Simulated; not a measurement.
# Mn6Be2, PBE +U with spin-orbit coupling: a self-consistent calculation at fixed positions

Program: an electronic-structure code (development build), plane waves with its own PAW datasets. The cell is a known structure type with other elements put in, at an estimated volume. It was generated, and needn't be a real material.

## Input

Lengths are in Å, energies in eV and positions fractional. Keys for the starting density, mixing and convergence are left out.

```yaml
crystal:
  lattice:
    - [2.532398, 4.386241, 0.0]
    - [-2.532398, 4.386241, 0.0]
    - [0.0, 0.0, 4.075577]
  atoms:
    - { symbol: Mn, position: [0.833, 0.833, 0.25], spin: 4.5, spin_axis: [0.5, 0.86603, 0.0] }
    - { symbol: Mn, position: [0.167, 0.666, 0.75], spin: 4.5, spin_axis: [0.5, 0.86603, 0.0] }
    - { symbol: Mn, position: [0.334, 0.833, 0.25], spin: 4.5, spin_axis: [0.5, 0.86603, 0.0] }
    - { symbol: Mn, position: [0.167, 0.167, 0.75], spin: 4.5, spin_axis: [0.5, 0.86603, 0.0] }
    - { symbol: Mn, position: [0.833, 0.334, 0.25], spin: 4.5, spin_axis: [0.5, 0.86603, 0.0] }
    - { symbol: Mn, position: [0.666, 0.167, 0.75], spin: 4.5, spin_axis: [0.5, 0.86603, 0.0] }
    - { symbol: Be, position: [0.3333, 0.3334, 0.25] }
    - { symbol: Be, position: [0.6666, 0.6667, 0.75] }
kpoints:
  mp_grid: { grid: [4, 4, 5], shift: [0.0, 0.0, 0.0] }
magnetization:
  noncollinear: true
  spin_orbit: true
scf:
  occupations: { method: cold, width: 0.0201 }
hamiltonian:
  pseudopotentials: { kind: paw_fr }
  xc: pbe
  hubbard:
    projectors: all-electron-ortho-atomic
    sites: [{ species: Mn, l: d, u_eff: 3.01 }]
basis:
  ecutwfc: 420
```

## Result

- Free energy: -23566.5470 eV per cell, -2945.8184 eV per atom (its zero depends on the PAW datasets)
- Energy extrapolated to zero smearing: -23566.5471 eV per cell
- Valence electrons: 94
- k-points at the start of the run: 50
- Spin: spinor wavefunctions
- Total spin moment of the cell: about (1.2, 0.7, 0.0) μB

Electrons near each atom are the smooth valence density's integral over a sphere (radii in Å: Mn 1.40, Be 1.31). The spheres may overlap, only waves up to 11 Å⁻¹ are summed, and the values aren't ionic charges. The spin moments are the program's own, under a smooth weight round each atom that overlaps its neighbours', so an atom can show some of a neighbour's spin and they needn't add up to the total.

| Atom | Electrons | Spin moment (x, y, z), μB |
|---|---|---|
| Mn 1 | 14.82 | 2.96, -1.19, 0.00 |
| Mn 2 | 14.82 | 0.43, 3.16, 0.00 |
| Mn 3 | 14.81 | -2.81, -1.63, 0.00 |
| Mn 4 | 14.82 | 2.96, -1.19, 0.00 |
| Mn 5 | 14.82 | 0.43, 3.16, 0.00 |
| Mn 6 | 14.81 | -2.81, -1.63, 0.00 |
| Be 7 | 2.25 | -0.01, -0.01, 0.00 |
| Be 8 | 2.25 | -0.01, -0.01, 0.00 |

Eigenvalues of the Hubbard occupation matrices (spin and orbital together):

- Mn 1 3d: 0.18 0.19 0.20 0.24 0.26 0.93 0.94 0.94 0.95 0.95
- Mn 2 3d: 0.18 0.19 0.20 0.24 0.26 0.93 0.94 0.94 0.95 0.95
- Mn 3 3d: 0.17 0.18 0.19 0.19 0.28 0.93 0.94 0.94 0.95 0.95
- Mn 4 3d: 0.18 0.19 0.20 0.24 0.26 0.93 0.94 0.94 0.95 0.95
- Mn 5 3d: 0.18 0.19 0.20 0.24 0.26 0.93 0.94 0.94 0.95 0.95
- Mn 6 3d: 0.17 0.18 0.19 0.19 0.28 0.93 0.94 0.94 0.95 0.95

Long-wave Fourier components of the smooth valence density, as its integral over the cell times exp(-iG·r), in electrons:

| h k l | d, Å | Re | Im |
|---|---|---|---|
| 0 1 0 | 4.386 | 11.1 | 0.00 |
| 1 0 0 | 4.386 | 11.1 | 0.00 |
| 1 1 0 | 4.386 | 11.1 | 0.00 |
| 0 1 1 | 2.986 | 16.9 | 0.00 |
| 0 1 -1 | 2.986 | -16.9 | 0.00 |
| 1 0 1 | 2.986 | 16.9 | 0.00 |
| 1 0 -1 | 2.986 | -16.9 | 0.00 |
| 1 1 1 | 2.986 | -16.9 | 0.00 |
| 1 1 -1 | 2.986 | 16.9 | 0.00 |
| 1 -1 0 | 2.532 | -17.7 | 0.00 |
| 1 2 0 | 2.532 | -17.7 | 0.00 |
| 2 1 0 | 2.532 | -17.7 | 0.00 |
| 0 2 0 | 2.193 | -24.6 | 0.00 |
| 2 0 0 | 2.193 | -24.6 | 0.00 |

This state isn't known to be the ground state.
